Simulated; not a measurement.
# Cr2C2N6, a composed functional: a self-consistent calculation at fixed positions

Program: an electronic-structure code (development build), plane waves with its own PAW datasets. The cell is a known structure type with other elements put in, at an estimated volume. It was generated, and needn't be a real material.

## Input

Lengths are in Å, energies in eV and positions fractional. Keys for the starting density, mixing and convergence are left out.

```yaml
crystal:
  lattice:
    - [4.51753382, 0.0, 0.0]
    - [-2.25876691, 3.91229983, 0.0]
    - [-2.25876691, 1.30409691, 4.39549447]
  atoms:
    - { symbol: Cr, position: [0.0, 0.0, 0.0] }
    - { symbol: Cr, position: [0.5, 0.5, 0.5] }
    - { symbol: C, position: [0.25, 0.75, 0.75] }
    - { symbol: C, position: [0.75, 0.25, 0.25] }
    - { symbol: "N", position: [0.5375, 0.75, 0.75] }
    - { symbol: "N", position: [0.25, 0.0375, 0.75] }
    - { symbol: "N", position: [0.9625, 0.4625, 0.75] }
    - { symbol: "N", position: [0.4625, 0.25, 0.25] }
    - { symbol: "N", position: [0.75, 0.9625, 0.25] }
    - { symbol: "N", position: [0.0375, 0.5375, 0.25] }
kpoints:
  mp_grid: { grid: [5, 5, 4], shift: [0.5, 0.5, 0.5] }
magnetization:
  spin_polarized: false
scf:
  occupations: { method: fermi_dirac }
  lower_state_search: "off"
hamiltonian:
  pseudopotentials: { kind: paw }
  xc:
    exchange: { pbe: { weight: 1.0, kappa: 1.293, mu: 0.2352 } }
    correlation: lda
basis:
  ecutwfc: 420
```

## Result

- Free energy: -9690.9640 eV per cell, -969.0964 eV per atom (its zero depends on the PAW datasets)
- Energy extrapolated to zero smearing: -9690.8318 eV per cell
- Valence electrons: 66
- k-points at the start of the run: 30
- Spin: not polarised

Electrons near each atom are the smooth valence density's integral over a sphere (radii in Å: Cr 1.40, C 1.06, N 1.02). The spheres may overlap, only waves up to 11 Å⁻¹ are summed, and the values aren't ionic charges.

| Atom | Electrons |
|---|---|
| Cr 1 | 14.51 |
| Cr 2 | 14.51 |
| C 3 | 5.73 |
| C 4 | 5.73 |
| N 5 | 5.38 |
| N 6 | 5.38 |
| N 7 | 5.38 |
| N 8 | 5.38 |
| N 9 | 5.38 |
| N 10 | 5.38 |

Long-wave Fourier components of the smooth valence density, as its integral over the cell times exp(-iG·r), in electrons:

| h k l | d, Å | Re | Im |
|---|---|---|---|
| 0 1 1 | 3.365 | 11.2 | 0.00 |
| 1 0 -1 | 3.365 | 11.2 | 0.00 |
| 1 -1 0 | 3.365 | 11.2 | 0.00 |
| 0 1 -1 | 2.521 | 23.0 | 0.00 |
| 1 0 1 | 2.521 | 23.0 | 0.00 |
| 1 -1 -2 | 2.521 | 23.0 | 0.00 |
| 1 1 0 | 2.259 | 10.9 | 0.00 |
| 1 -2 -1 | 2.259 | 10.9 | 0.00 |
| 2 -1 -1 | 2.259 | 10.9 | 0.00 |
| 0 0 2 | 2.198 | -3.47 | 0.00 |
| 1 -2 -2 | 2.009 | -10.5 | 0.00 |
| 1 1 1 | 2.009 | 10.5 | 0.00 |
| 1 1 -1 | 2.009 | -10.5 | 0.00 |
| 1 -2 0 | 2.009 | 10.5 | 0.00 |

This state isn't known to be the ground state.
